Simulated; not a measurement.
# Co3Lu, PBE: a self-consistent calculation at fixed positions

Program: an electronic-structure code (development build), plane waves with its own PAW datasets. The cell is a known structure type with other elements put in, at an estimated volume. It was generated, and needn't be a real material.

## Input

Lengths are in Å, energies in eV and positions fractional. Keys for the starting density, mixing and convergence are left out.

```yaml
crystal:
  lattice:
    - [3.809309, 0.0, 0.0]
    - [0.0, 3.809309, 0.0]
    - [0.0, 0.0, 3.809309]
  atoms:
    - { symbol: Co, position: [0.0, 0.5, 0.5], spin: 2.78, spin_axis: [0.9684, -0.10305, -0.22713] }
    - { symbol: Co, position: [0.5, 0.0, 0.5], spin: 2.78, spin_axis: [-0.91139, 0.40717, 0.0598] }
    - { symbol: Co, position: [0.5, 0.5, 0.0], spin: 2.78, spin_axis: [-0.42969, 0.88729, -0.16755] }
    - { symbol: Lu, position: [0.0, 0.0, 0.0] }
kpoints:
  mp_grid: { grid: [5, 5, 5], shift: [0.0, 0.0, 0.0] }
magnetization:
  noncollinear: true
  spin_orbit: false
scf:
  occupations: { method: fermi_dirac, width: 0.0467 }
hamiltonian:
  pseudopotentials: { kind: paw }
  xc: pbe
basis:
  ecutwfc: 420
```

## Result

The moments were held by a constraint that the input above leaves out: spin_locking {"lock_directions": true}.

- Free energy: -30110.3435 eV per cell, -7527.5859 eV per atom (its zero depends on the PAW datasets)
- Energy extrapolated to zero smearing: -30110.3148 eV per cell
- Valence electrons: 76
- k-points at the start of the run: 27
- Spin: spinor wavefunctions
- Total spin moment of the cell: about (-1.6, 1.5, -0.1) μB

Electrons near each atom are the smooth valence density's integral over a sphere (radii in Å: Co 1.39, Lu 1.40). The spheres may overlap, only waves up to 11 Å⁻¹ are summed, and the values aren't ionic charges. The spin moments are the program's own, under a smooth weight round each atom that overlaps its neighbours', so an atom can show some of a neighbour's spin and they needn't add up to the total.

| Atom | Electrons | Spin moment (x, y, z), μB |
|---|---|---|
| Co 1 | 16.81 | 0.00, 0.00, 0.00 |
| Co 2 | 16.76 | -1.09, 0.49, 0.07 |
| Co 3 | 16.76 | -0.52, 1.06, -0.20 |
| Lu 4 | 23.48 | 0.03, -0.03, 0.00 |

Long-wave Fourier components of the smooth valence density, as the integral over the cell of the density times exp(-iG·r), in electrons:

| h k l | d, Å | Re | Im |
|---|---|---|---|
| 0 0 1 | 3.809 | 5.48 | 0.00 |
| 0 1 0 | 3.809 | 5.48 | 0.00 |
| 1 0 0 | 3.809 | 5.54 | 0.00 |
| 0 1 1 | 2.694 | 4.25 | 0.00 |
| 0 1 -1 | 2.694 | 4.25 | 0.00 |
| 1 0 1 | 2.694 | 4.21 | 0.00 |
| 1 0 -1 | 2.694 | 4.21 | 0.00 |
| 1 1 0 | 2.694 | 4.21 | 0.00 |
| 1 -1 0 | 2.694 | 4.21 | 0.00 |
| 1 1 1 | 2.199 | 44.6 | 0.00 |
| 1 1 -1 | 2.199 | 44.6 | 0.00 |
| 1 -1 1 | 2.199 | 44.6 | 0.00 |
| 1 -1 -1 | 2.199 | 44.6 | 0.00 |
| 0 0 2 | 1.905 | 39.3 | 0.00 |
